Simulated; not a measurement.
# Rh2Ti2, a composed functional: a self-consistent calculation at fixed positions

Program: an electronic-structure code (development build), plane waves with its own PAW datasets. The cell is strained, with displaced atoms. It was generated, and needn't be a real material.

## Input

Lengths are in Å, energies in eV and positions fractional. Keys for the starting density, mixing and convergence are left out.

```yaml
crystal:
  lattice:
    - [4.120791, 0.152377, 0.010428]
    - [0.152377, 4.045435, 0.053753]
    - [0.008381, 0.043203, 3.411835]
  atoms:
    - { symbol: Rh, position: [0.978519, 0.02183, 0.001247] }
    - { symbol: Ti, position: [0.031429, 0.500784, 0.513741] }
    - { symbol: Ti, position: [0.522884, 0.99887, 0.50523] }
    - { symbol: Rh, position: [0.479401, 0.53461, 0.999064] }
kpoints:
  mp_grid: { grid: [3, 3, 3], shift: [0, 0, 0] }
magnetization:
  spin_polarized: false
scf:
  occupations: { method: fermi_dirac }
hamiltonian:
  pseudopotentials: { kind: paw }
  xc: { exchange: pbesol, correlation: pbesol, exx: { coeff: 0.07 } }
basis:
  ecutwfc: 420
```

## Result

The hybrid ran on the mesh above. Its free energy and density were then corrected to a 5×5×5 mesh, by adding the change that a PBEsol run showed between the two meshes.

- Free energy: -17642.8092 eV per cell, -4410.7023 eV per atom (its zero depends on the PAW datasets)
- Valence electrons: 58
- k-points at the start of the run: 14
- Spin: not polarised

Electrons near each atom are the smooth valence density's integral over a sphere (radii in Å: Rh 1.40, Ti 1.40). The spheres may overlap, only waves up to 11 Å⁻¹ are summed, and the values aren't ionic charges.

| Atom | Electrons |
|---|---|
| Rh 1 | 16.56 |
| Ti 2 | 11.24 |
| Ti 3 | 11.24 |
| Rh 4 | 16.58 |

Long-wave Fourier components of the smooth valence density, as its integral over the cell times exp(-iG·r), in electrons:

| h k l | d, Å | Re | Im |
|---|---|---|---|
| 1 0 0 | 4.112 | -0.09 | -0.41 |
| 0 1 0 | 4.036 | 0.18 | 1.15 |
| 0 0 1 | 3.411 | 7.63 | 0.94 |
| 1 1 0 | 2.994 | 7.07 | 1.51 |
| 1 -1 0 | 2.779 | 5.63 | 8.50 |
| 0 1 1 | 2.639 | 0.09 | 0.19 |
| 1 0 1 | 2.630 | 0.17 | 0.60 |
| 1 0 -1 | 2.621 | -0.02 | 0.18 |
| 0 1 -1 | 2.573 | 0.14 | 1.12 |
| 1 1 1 | 2.275 | 26.7 | -3.27 |
| 1 1 -1 | 2.226 | 26.2 | -1.88 |
| 1 -1 -1 | 2.171 | 24.6 | 3.37 |
| 1 -1 1 | 2.138 | 23.9 | 2.07 |
| 2 0 0 | 2.056 | 22.7 | 0.34 |

This state isn't known to be the ground state.
